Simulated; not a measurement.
# Mo2Ta2N2, PBE with spin-orbit coupling: a self-consistent calculation at fixed positions

Program: an electronic-structure code (development build), plane waves with its own PAW datasets. The cell matches entry 1525430 of the Crystallography Open Database, at 1.008 times its volume per atom.

## Input

Lengths are in Å, energies in eV and positions fractional. Keys for the starting density, mixing and convergence are left out.

```yaml
crystal:
  lattice:
    - [3.088893, 0.0, 0.0]
    - [0.0, 3.088893, 0.0]
    - [0.0, 0.0, 7.819981]
  atoms:
    - { symbol: Mo, position: [0.0, 0.5, 0.9], spin: 2, spin_axis: [0.0, 0.0, 1.0] }
    - { symbol: Mo, position: [0.5, 0.0, 0.1], spin: 2, spin_axis: [0.0, 0.0, 1.0] }
    - { symbol: Ta, position: [0.0, 0.5, 0.335] }
    - { symbol: Ta, position: [0.5, 0.0, 0.665] }
    - { symbol: "N", position: [0.0, 0.5, 0.617] }
    - { symbol: "N", position: [0.5, 0.0, 0.383] }
kpoints:
  mp_grid: { grid: [6, 6, 3], shift: [0.5, 0.5, 0.0] }
magnetization:
  noncollinear: true
  spin_orbit: true
scf:
  occupations: { method: gaussian, width: 0.2382 }
hamiltonian:
  pseudopotentials: { kind: paw_fr }
  xc: pbe
basis:
  ecutwfc: 420
```

## Result

- Free energy: -30596.4825 eV per cell, -5099.4137 eV per atom (its zero depends on the PAW datasets)
- Energy extrapolated to zero smearing: -30596.4519 eV per cell
- Valence electrons: 64
- k-points at the start of the run: 12
- Spin: spinor wavefunctions, with every site's spin moment under 0.01 μB

Electrons near each atom are the smooth valence density's integral over a sphere (radii in Å: Mo 1.40, Ta 1.40, N 1.02). The spheres may overlap, only waves up to 11 Å⁻¹ are summed, and the values aren't ionic charges.

| Atom | Electrons |
|---|---|
| Mo 1 | 12.96 |
| Mo 2 | 12.96 |
| Ta 3 | 11.50 |
| Ta 4 | 11.50 |
| N 5 | 5.08 |
| N 6 | 5.08 |

Long-wave Fourier components of the smooth valence density, as its integral over the cell times exp(-iG·r), in electrons:

| h k l | d, Å | Re | Im |
|---|---|---|---|
| 0 0 1 | 7.820 | 1.88 | 0.00 |
| 0 0 2 | 3.910 | -1.36 | 0.00 |
| 0 1 1 | 2.873 | 0.00 | -2.27 |
| 0 1 -1 | 2.873 | 0.00 | 2.27 |
| 1 0 1 | 2.873 | 0.00 | 2.27 |
| 1 0 -1 | 2.873 | 0.00 | -2.27 |
| 0 0 3 | 2.607 | 10.2 | 0.00 |
| 0 1 2 | 2.424 | 0.00 | -14.3 |
| 0 1 -2 | 2.424 | 0.00 | 14.3 |
| 1 0 2 | 2.424 | 0.00 | 14.3 |
| 1 0 -2 | 2.424 | 0.00 | -14.3 |
| 1 1 0 | 2.184 | -23.0 | 0.00 |
| 1 -1 0 | 2.184 | -23.0 | 0.00 |
| 1 1 1 | 2.104 | -0.34 | 0.00 |

This state isn't known to be the ground state.
